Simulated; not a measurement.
# Ba2BiYO6, r2SCAN: a self-consistent calculation at fixed positions

Program: an electronic-structure code (development build), plane waves with its own PAW datasets. The cell is a slab in vacuum. It was generated, and needn't be a real material.

## Input

Lengths are in Å, energies in eV and positions fractional. Keys for the starting density, mixing and convergence are left out.

```yaml
crystal:
  lattice:
    - [8.55569, 0.0, 0.0]
    - [-0.01578, -6.12391, 0.0]
    - [0.0, 0.0, 18.65792458]
  atoms:
    - { symbol: Ba, position: [0.621438, 0.874656, 0.54236473] }
    - { symbol: Ba, position: [0.115675, 0.846942, 0.53476573] }
    - { symbol: Bi, position: [0.356531, 0.367287, 0.53364075] }
    - { symbol: "Y", position: [0.846766, 0.400022, 0.5444295] }
    - { symbol: O, position: [0.614852, 0.397969, 0.53446899] }
    - { symbol: O, position: [0.861142, 0.126409, 0.46116128] }
    - { symbol: O, position: [0.132623, 0.394862, 0.54405296] }
    - { symbol: O, position: [0.375423, 0.14599, 0.4555705] }
    - { symbol: O, position: [0.350042, 0.614385, 0.46115043] }
    - { symbol: O, position: [0.861008, 0.622894, 0.46861462] }
kpoints:
  mp_grid: { grid: [2, 3, 1], shift: [0.0, 0.0, 0.0] }
magnetization:
  spin_polarized: false
scf:
  occupations: { method: gaussian, width: 0.0384 }
  lower_state_search: "off"
hamiltonian:
  pseudopotentials: { kind: paw }
  xc: r2scan
efield:
  axis: 3
  dipole_correction: true
basis:
  ecutwfc: 500
```

## Result

- Free energy: -31607.3723 eV per cell, -3160.7372 eV per atom (its zero depends on the PAW datasets)
- Energy extrapolated to zero smearing: -31607.3661 eV per cell
- Valence electrons: 82
- k-points at the start of the run: 4
- Spin: not polarised

Electrons near each atom are the smooth valence density's integral over a sphere (radii in Å: Ba 1.40, Bi 1.40, Y 1.40, O 0.95). The spheres may overlap, only waves up to 11 Å⁻¹ are summed, and the values aren't ionic charges.

| Atom | Electrons |
|---|---|
| Ba 1 | 7.29 |
| Ba 2 | 7.30 |
| Bi 3 | 13.31 |
| Y 4 | 9.45 |
| O 5 | 5.66 |
| O 6 | 5.38 |
| O 7 | 5.69 |
| O 8 | 5.51 |
| O 9 | 5.53 |
| O 10 | 5.55 |

Long-wave Fourier components of the smooth valence density, as the integral over the cell of the density times exp(-iG·r), in electrons:

| h k l | d, Å | Re | Im |
|---|---|---|---|
| 0 0 1 | 18.658 | -78.2 | 7.34 |
| 0 0 2 | 9.329 | 67.7 | -13.0 |
| 1 0 0 | 8.556 | -3.18 | -2.79 |
| 1 0 1 | 7.777 | 2.93 | 2.66 |
| 1 0 -1 | 7.777 | 3.17 | 2.75 |
| 1 0 2 | 6.306 | -2.57 | -2.33 |
| 1 0 -2 | 6.306 | -2.83 | -2.58 |
| 0 0 3 | 6.219 | -52.6 | 16.2 |
| 0 1 0 | 6.124 | -16.5 | -11.3 |
| 0 1 1 | 5.819 | 17.9 | 6.93 |
| 0 1 -1 | 5.819 | 13.9 | 14.7 |
| 0 1 2 | 5.119 | -18.1 | -2.12 |
| 0 1 -2 | 5.119 | -10.4 | -16.6 |
| 1 0 3 | 5.031 | 2.26 | 1.75 |

This state isn't known to be the ground state.
